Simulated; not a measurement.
# Sc2Cd6, PBE: a self-consistent calculation at fixed positions

Program: an electronic-structure code (development build), plane waves with its own PAW datasets. The cell matches entry 1525206 of the Crystallography Open Database, at 1.038 times its volume per atom.

## Input

Lengths are in Å, energies in eV and positions fractional. Keys for the starting density, mixing and convergence are left out.

```yaml
crystal:
  lattice:
    - [3.204254, 5.54993, 0.0]
    - [-3.204254, 5.54993, 0.0]
    - [0.0, 0.0, 4.91319]
  atoms:
    - { symbol: Sc, position: [0.3333, 0.3334, 0.25] }
    - { symbol: Sc, position: [0.6666, 0.6667, 0.75] }
    - { symbol: Cd, position: [0.833, 0.833, 0.25] }
    - { symbol: Cd, position: [0.167, 0.666, 0.75] }
    - { symbol: Cd, position: [0.334, 0.833, 0.25] }
    - { symbol: Cd, position: [0.167, 0.167, 0.75] }
    - { symbol: Cd, position: [0.833, 0.334, 0.25] }
    - { symbol: Cd, position: [0.666, 0.167, 0.75] }
kpoints:
  mp_grid: { grid: [3, 3, 4], shift: [0.0, 0.0, 0.0] }
magnetization:
  spin_polarized: false
scf:
  occupations: { method: fermi_dirac }
  lower_state_search: "off"
hamiltonian:
  pseudopotentials: { kind: paw }
  xc: pbe
basis:
  ecutwfc: 420
```

## Result

- Free energy: -53800.2575 eV per cell, -6725.0322 eV per atom (its zero depends on the PAW datasets)
- Energy extrapolated to zero smearing: -53800.1794 eV per cell
- Valence electrons: 142
- k-points at the start of the run: 12
- Spin: not polarised

Electrons near each atom are the smooth valence density's integral over a sphere (radii in Å: Sc 1.40, Cd 1.40). The spheres may overlap, only waves up to 11 Å⁻¹ are summed, and the values aren't ionic charges.

| Atom | Electrons |
|---|---|
| Sc 1 | 9.42 |
| Sc 2 | 9.42 |
| Cd 3 | 18.78 |
| Cd 4 | 18.78 |
| Cd 5 | 18.78 |
| Cd 6 | 18.78 |
| Cd 7 | 18.78 |
| Cd 8 | 18.78 |

Long-wave Fourier components of the smooth valence density, as its integral over the cell times exp(-iG·r), in electrons:

| h k l | d, Å | Re | Im |
|---|---|---|---|
| 0 1 0 | 5.550 | 8.25 | 0.00 |
| 1 0 0 | 5.550 | 8.25 | 0.00 |
| 1 1 0 | 5.550 | 8.25 | 0.00 |
| 0 1 1 | 3.679 | 13.7 | 0.00 |
| 0 1 -1 | 3.679 | -13.7 | 0.00 |
| 1 0 1 | 3.679 | 13.7 | 0.00 |
| 1 0 -1 | 3.679 | -13.7 | 0.00 |
| 1 1 1 | 3.679 | -13.7 | 0.00 |
| 1 1 -1 | 3.679 | 13.7 | 0.00 |
| 1 -1 0 | 3.204 | -15.0 | 0.01 |
| 1 2 0 | 3.204 | -15.0 | 0.00 |
| 2 1 0 | 3.204 | -15.0 | 0.00 |
| 0 2 0 | 2.775 | -43.9 | 0.00 |
| 2 0 0 | 2.775 | -43.9 | 0.00 |

This state isn't known to be the ground state.
